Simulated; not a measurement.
# Ru2V2, HSE06: a self-consistent calculation at fixed positions

Program: an electronic-structure code (development build), plane waves with its own PAW datasets. The cell is strained, with displaced atoms. It was generated, and needn't be a real material.

## Input

Lengths are in Å, energies in eV and positions fractional. Keys for the starting density, mixing and convergence are left out.

```yaml
crystal:
  lattice:
    - [3.022349, -0.019077, -3.142466]
    - [-0.038156, 3.031669, -0.018277]
    - [3.065784, -0.057236, 3.184074]
  atoms:
    - { symbol: Ru, position: [0.981208, 0.018117, 0.027086], spin: 2.0 }
    - { symbol: Ru, position: [0.485398, 0.004217, 0.479621], spin: 2.0 }
    - { symbol: V, position: [0.007821, 0.518209, 0.507445], spin: 2.0 }
    - { symbol: V, position: [0.505631, 0.482075, 0.021729], spin: 2.0 }
kpoints:
  mp_grid: { grid: [4, 6, 4], shift: [0, 0, 0] }
magnetization:
  spin_polarized: true
scf:
  occupations: { method: fermi_dirac }
hamiltonian:
  pseudopotentials: { kind: paw }
  xc: hse06
basis:
  ecutwfc: 420
```

## Result

- Free energy: -17583.8414 eV per cell, -4395.9604 eV per atom (its zero depends on the PAW datasets)
- Energy extrapolated to zero smearing: -17583.8046 eV per cell
- Valence electrons: 58
- k-points at the start of the run: 52
- Spin: collinear
- Total spin moment of the cell: about 2.1 μB

Electrons near each atom are the smooth valence density's integral over a sphere (radii in Å: Ru 1.40, V 1.40). The spheres may overlap, only waves up to 11 Å⁻¹ are summed, and the values aren't ionic charges. The spin moments are the program's own, from other spheres that don't overlap.

| Atom | Electrons | Spin moment, μB |
|---|---|---|
| Ru 1 | 15.26 | -0.68 |
| Ru 2 | 15.28 | -0.70 |
| V 3 | 12.29 | 1.56 |
| V 4 | 12.34 | 1.51 |

Long-wave Fourier components of the smooth valence density, as its integral over the cell times exp(-iG·r), in electrons:

| h k l | d, Å | Re | Im |
|---|---|---|---|
| 0 0 1 | 4.416 | -0.16 | -4.67 |
| 1 0 0 | 4.357 | -0.04 | 0.19 |
| 1 0 -1 | 3.163 | 2.64 | 1.68 |
| 1 0 1 | 3.043 | 2.71 | 3.91 |
| 0 1 0 | 3.031 | 2.83 | -1.37 |
| 0 1 -1 | 2.530 | 0.29 | -0.60 |
| 1 -1 0 | 2.499 | -0.22 | -0.64 |
| 1 1 0 | 2.477 | 0.09 | 1.21 |
| 0 1 1 | 2.469 | -0.36 | -3.94 |
| 0 0 2 | 2.208 | 25.0 | -2.82 |
| 1 1 -1 | 2.201 | 25.5 | 1.34 |
| 2 0 0 | 2.178 | 25.1 | 1.68 |
| 1 -1 -1 | 2.175 | 24.9 | 3.11 |
| 1 -1 1 | 2.175 | 25.0 | 0.38 |

This state isn't known to be the ground state.
